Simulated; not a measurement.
# SbO6MgSr2, LDA: a self-consistent calculation at fixed positions

Program: an electronic-structure code (development build), plane waves with its own PAW datasets. The cell is a known structure type with other elements put in, then strained and with its atoms displaced. It was generated, and needn't be a real material.

## Input

Lengths are in Å, energies in eV and positions fractional. Keys for the starting density, mixing and convergence are left out.

```yaml
crystal:
  lattice:
    - [0.047701, 5.664273, 0.01753]
    - [5.725464, 0.047701, 0.033282]
    - [2.862914, 2.84352, -4.022528]
  atoms:
    - { symbol: Sb, position: [0.01602, 0.022205, 0.981142] }
    - { symbol: O, position: [0.236383, 0.234065, 0.993313] }
    - { symbol: O, position: [0.26959, 0.749864, 0.979086] }
    - { symbol: O, position: [0.75613, 0.763551, 0.995724] }
    - { symbol: O, position: [0.772726, 0.24951, 0.005126] }
    - { symbol: Mg, position: [0.512029, 0.506074, 0.996096] }
    - { symbol: O, position: [0.246028, 0.255002, 0.500215] }
    - { symbol: O, position: [0.750154, 0.741258, 0.510909] }
    - { symbol: Sr, position: [0.73635, 0.261712, 0.497774] }
    - { symbol: Sr, position: [0.232271, 0.737446, 0.526274] }
kpoints:
  mp_grid: { grid: [4, 4, 5], shift: [0.0, 0.5, 0.0] }
magnetization:
  spin_polarized: false
scf:
  occupations: { method: fermi_dirac, width: 0.0212 }
  lower_state_search: "off"
hamiltonian:
  pseudopotentials: { kind: paw }
  xc: lda
basis:
  ecutwfc: 420
```

## Result

- Free energy: -18465.0061 eV per cell, -1846.5006 eV per atom (its zero depends on the PAW datasets)
- Energy extrapolated to zero smearing: -18465.0017 eV per cell
- Valence electrons: 81
- k-points at the start of the run: 40
- Spin: not polarised

Electrons near each atom are the smooth valence density's integral over a sphere (radii in Å: Sb 1.40, O 0.95, Mg 1.40, Sr 1.40). The spheres may overlap, only waves up to 11 Å⁻¹ are summed, and the values aren't ionic charges.

| Atom | Electrons |
|---|---|
| Sb 1 | 14.30 |
| O 2 | 5.77 |
| O 3 | 5.61 |
| O 4 | 5.62 |
| O 5 | 5.73 |
| Mg 6 | 9.95 |
| O 7 | 5.69 |
| O 8 | 5.60 |
| Sr 9 | 8.00 |
| Sr 10 | 8.00 |

Long-wave Fourier components of the smooth valence density, as its integral over the cell times exp(-iG·r), in electrons:

| h k l | d, Å | Re | Im |
|---|---|---|---|
| 0 1 0 | 4.700 | 2.49 | -1.28 |
| 1 0 0 | 4.654 | 4.13 | -0.50 |
| 0 1 1 | 4.649 | 3.19 | -0.12 |
| 1 0 1 | 4.628 | 5.35 | 0.63 |
| 1 1 1 | 4.060 | 16.6 | -3.98 |
| 0 0 1 | 4.048 | 16.6 | 3.64 |
| 1 -1 0 | 3.993 | 16.7 | 0.51 |
| 1 1 0 | 2.885 | 15.1 | -3.56 |
| 0 2 1 | 2.862 | 15.4 | -3.33 |
| 1 1 2 | 2.849 | 15.3 | -1.65 |
| 1 -1 1 | 2.848 | 15.2 | 2.89 |
| 1 -1 -1 | 2.837 | 15.2 | 1.51 |
| 2 0 1 | 2.832 | 15.4 | 0.54 |
| 1 2 1 | 2.461 | -1.73 | -1.16 |

This state isn't known to be the ground state.
